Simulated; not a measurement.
# Y2S2, PBE: a self-consistent calculation at fixed positions

Program: an electronic-structure code (development build), plane waves with its own PAW datasets. The cell is strained, with displaced atoms. It was generated, and needn't be a real material.

## Input

Lengths are in Å, energies in eV and positions fractional. Keys for the starting density, mixing and convergence are left out.

```yaml
crystal:
  lattice:
    - [-2.737983, 5.485087, 2.769594]
    - [2.791991, 0.026886, 2.769829]
    - [2.814215, 2.778328, 0.004662]
  atoms:
    - { symbol: "Y", position: [0.251636, 0.739406, 0.499497] }
    - { symbol: "Y", position: [0.757269, 0.274316, 0.497211] }
    - { symbol: S, position: [0.990772, 0.978369, 0.031753] }
    - { symbol: S, position: [0.488957, 0.511761, 0.00026] }
kpoints:
  mp_grid: { grid: [3, 5, 6], shift: [0.0, 0.0, 0.0] }
magnetization:
  spin_polarized: false
scf:
  occupations: { method: fermi_dirac }
  lower_state_search: "off"
hamiltonian:
  pseudopotentials: { kind: paw }
  xc: pbe
basis:
  ecutwfc: 420
```

## Result

- Free energy: -9509.4783 eV per cell, -2377.3696 eV per atom (its zero depends on the PAW datasets)
- Energy extrapolated to zero smearing: -9509.4504 eV per cell
- Valence electrons: 34
- k-points at the start of the run: 46
- Spin: not polarised

Electrons near each atom are the smooth valence density's integral over a sphere (radii in Å: Y 1.40, S 1.32). The spheres may overlap, only waves up to 11 Å⁻¹ are summed, and the values aren't ionic charges.

| Atom | Electrons |
|---|---|
| Y 1 | 8.97 |
| Y 2 | 8.97 |
| S 3 | 5.52 |
| S 4 | 5.50 |

Long-wave Fourier components of the smooth valence density, as its integral over the cell times exp(-iG·r), in electrons:

| h k l | d, Å | Re | Im |
|---|---|---|---|
| 1 0 0 | 6.359 | 0.33 | -0.07 |
| 0 1 1 | 3.376 | 1.24 | 0.00 |
| 1 0 1 | 3.340 | -0.16 | -0.67 |
| 0 1 0 | 3.333 | -1.34 | 0.73 |
| 1 1 1 | 3.221 | -5.28 | 0.66 |
| 0 0 1 | 3.214 | -5.46 | -0.73 |
| 1 -1 0 | 3.180 | -5.34 | 0.02 |
| 2 0 0 | 3.180 | -5.38 | 1.41 |
| 1 -1 -1 | 2.789 | 14.2 | 0.66 |
| 1 1 0 | 2.767 | 13.9 | -0.24 |
| 2 0 1 | 2.753 | 13.9 | -0.31 |
| 1 0 -1 | 2.553 | -0.27 | 0.38 |
| 2 1 1 | 2.544 | -1.17 | 0.08 |
| 2 -1 0 | 2.522 | 0.68 | -0.46 |

This state isn't known to be the ground state.
